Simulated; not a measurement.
# Si2Ru2Er, r2SCAN: a self-consistent calculation at fixed positions

Program: an electronic-structure code (development build), plane waves with its own PAW datasets. The cell is strained, with displaced atoms. It was generated, and needn't be a real material.

## Input

Lengths are in Å, energies in eV and positions fractional. Keys for the starting density, mixing and convergence are left out.

```yaml
crystal:
  lattice:
    - [-0.005536, 4.02827, -0.00617]
    - [4.008529, -0.005536, -0.00549]
    - [2.008188, 2.018887, -4.903214]
  atoms:
    - { symbol: Si, position: [0.439204, 0.419425, 0.228537] }
    - { symbol: Si, position: [0.659167, 0.686112, 0.745008] }
    - { symbol: Ru, position: [0.882363, 0.245789, 0.447837] }
    - { symbol: Ru, position: [0.190819, 0.736013, 0.51816] }
    - { symbol: Er, position: [0.038316, 0.034279, 0.981065] }
kpoints:
  mp_grid: { grid: [5, 5, 4], shift: [0.0, 0.0, 0.5] }
magnetization:
  spin_polarized: false
scf:
  occupations: { method: fermi_dirac }
  lower_state_search: standard
hamiltonian:
  pseudopotentials: { kind: paw }
  xc: r2scan
basis:
  ecutwfc: 500
```

## Result

- Free energy: -25157.3599 eV per cell, -5031.4720 eV per atom (its zero depends on the PAW datasets)
- Energy extrapolated to zero smearing: -25157.1545 eV per cell
- Valence electrons: 62
- k-points at the start of the run: 50
- Spin: not polarised

Electrons near each atom are the smooth valence density's integral over a sphere (radii in Å: Si 1.40, Ru 1.40, Er 1.40). The spheres may overlap, only waves up to 11 Å⁻¹ are summed, and the values aren't ionic charges.

| Atom | Electrons |
|---|---|
| Si 1 | 4.25 |
| Si 2 | 4.53 |
| Ru 3 | 15.87 |
| Ru 4 | 15.84 |
| Er 5 | 20.05 |

Long-wave Fourier components of the smooth valence density, as its integral over the cell times exp(-iG·r), in electrons:

| h k l | d, Å | Re | Im |
|---|---|---|---|
| 0 0 1 | 4.897 | -7.01 | -0.52 |
| 1 0 1 | 3.729 | 5.47 | -0.40 |
| 1 0 0 | 3.721 | 26.1 | -6.04 |
| 0 1 1 | 3.713 | 9.32 | -1.61 |
| 0 1 0 | 3.706 | 13.0 | -2.76 |
| 1 -1 0 | 2.845 | 1.02 | 4.12 |
| 1 1 1 | 2.837 | -2.08 | -4.58 |
| 1 0 2 | 2.540 | 16.3 | -0.20 |
| 0 1 2 | 2.535 | 19.8 | 1.93 |
| 1 0 -1 | 2.533 | 1.51 | -0.92 |
| 0 1 -1 | 2.528 | 16.9 | -4.75 |
| 1 -1 1 | 2.461 | 26.9 | -1.51 |
| 1 -1 -1 | 2.460 | 22.6 | -5.98 |
| 1 1 2 | 2.459 | 27.7 | -2.09 |

This state isn't known to be the ground state.
